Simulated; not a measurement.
# FeO3Ba, revPBE0: a self-consistent calculation at fixed positions

Program: an electronic-structure code (development build), plane waves with its own PAW datasets. The cell is strained, with displaced atoms. It was generated, and needn't be a real material.

## Input

Lengths are in Å, energies in eV and positions fractional. Keys for the starting density, mixing and convergence are left out.

```yaml
crystal:
  lattice:
    - [4.078056, -0.019238, -0.001268]
    - [-0.019238, 4.076614, 0.014]
    - [-0.001268, 0.014, 4.058142]
  atoms:
    - { symbol: Fe, position: [0.47667, 0.553153, 0.46284], spin: 4.0 }
    - { symbol: O, position: [0.527361, 0.45488, 0.980922] }
    - { symbol: O, position: [0.963553, 0.456888, 0.508328] }
    - { symbol: O, position: [0.526274, 0.031765, 0.467284] }
    - { symbol: Ba, position: [0.024262, 0.009075, 0.023693] }
kpoints:
  mp_grid: { grid: [5, 5, 5], shift: [0, 0, 0] }
magnetization:
  spin_polarized: true
scf:
  occupations: { method: cold, width: 0.2065 }
hamiltonian:
  pseudopotentials: { kind: paw }
  xc: revpbe0
basis:
  ecutwfc: 420
```

## Result

- Free energy: -12145.7974 eV per cell, -2429.1595 eV per atom (its zero depends on the PAW datasets)
- Energy extrapolated to zero smearing: -12145.7984 eV per cell
- Valence electrons: 44
- k-points at the start of the run: 63
- Spin: collinear
- Total spin moment of the cell: about 4.0 μB

Electrons near each atom are the smooth valence density's integral over a sphere (radii in Å: Fe 1.40, O 0.95, Ba 1.40). The spheres may overlap, only waves up to 11 Å⁻¹ are summed, and the values aren't ionic charges. The spin moments are the program's own, from other spheres that don't overlap.

| Atom | Electrons | Spin moment, μB |
|---|---|---|
| Fe 1 | 15.48 | 3.75 |
| O 2 | 5.61 | -0.01 |
| O 3 | 5.60 | -0.08 |
| O 4 | 5.63 | 0.02 |
| Ba 5 | 7.41 | 0.00 |

Long-wave Fourier components of the smooth valence density, as its integral over the cell times exp(-iG·r), in electrons:

| h k l | d, Å | Re | Im |
|---|---|---|---|
| 1 0 0 | 4.078 | -12.5 | 0.27 |
| 0 1 0 | 4.076 | -11.6 | -0.02 |
| 0 0 1 | 4.058 | -12.2 | -3.91 |
| 1 -1 0 | 2.897 | 7.99 | 2.84 |
| 0 1 1 | 2.886 | 9.72 | -2.56 |
| 1 0 -1 | 2.877 | 9.60 | -2.50 |
| 1 0 1 | 2.876 | 8.72 | 2.73 |
| 1 1 0 | 2.869 | 10.0 | -2.75 |
| 0 1 -1 | 2.866 | 8.00 | -3.15 |
| 1 -1 -1 | 2.364 | 3.09 | -4.87 |
| 1 -1 1 | 2.352 | 5.34 | -7.42 |
| 1 1 1 | 2.348 | 2.82 | 0.77 |
| 1 1 -1 | 2.338 | 3.11 | 3.71 |
| 2 0 0 | 2.039 | 17.7 | 1.52 |

This state isn't known to be the ground state. A hybrid can settle in a wrong state on a partly filled d or f shell, so these values are doubtful.
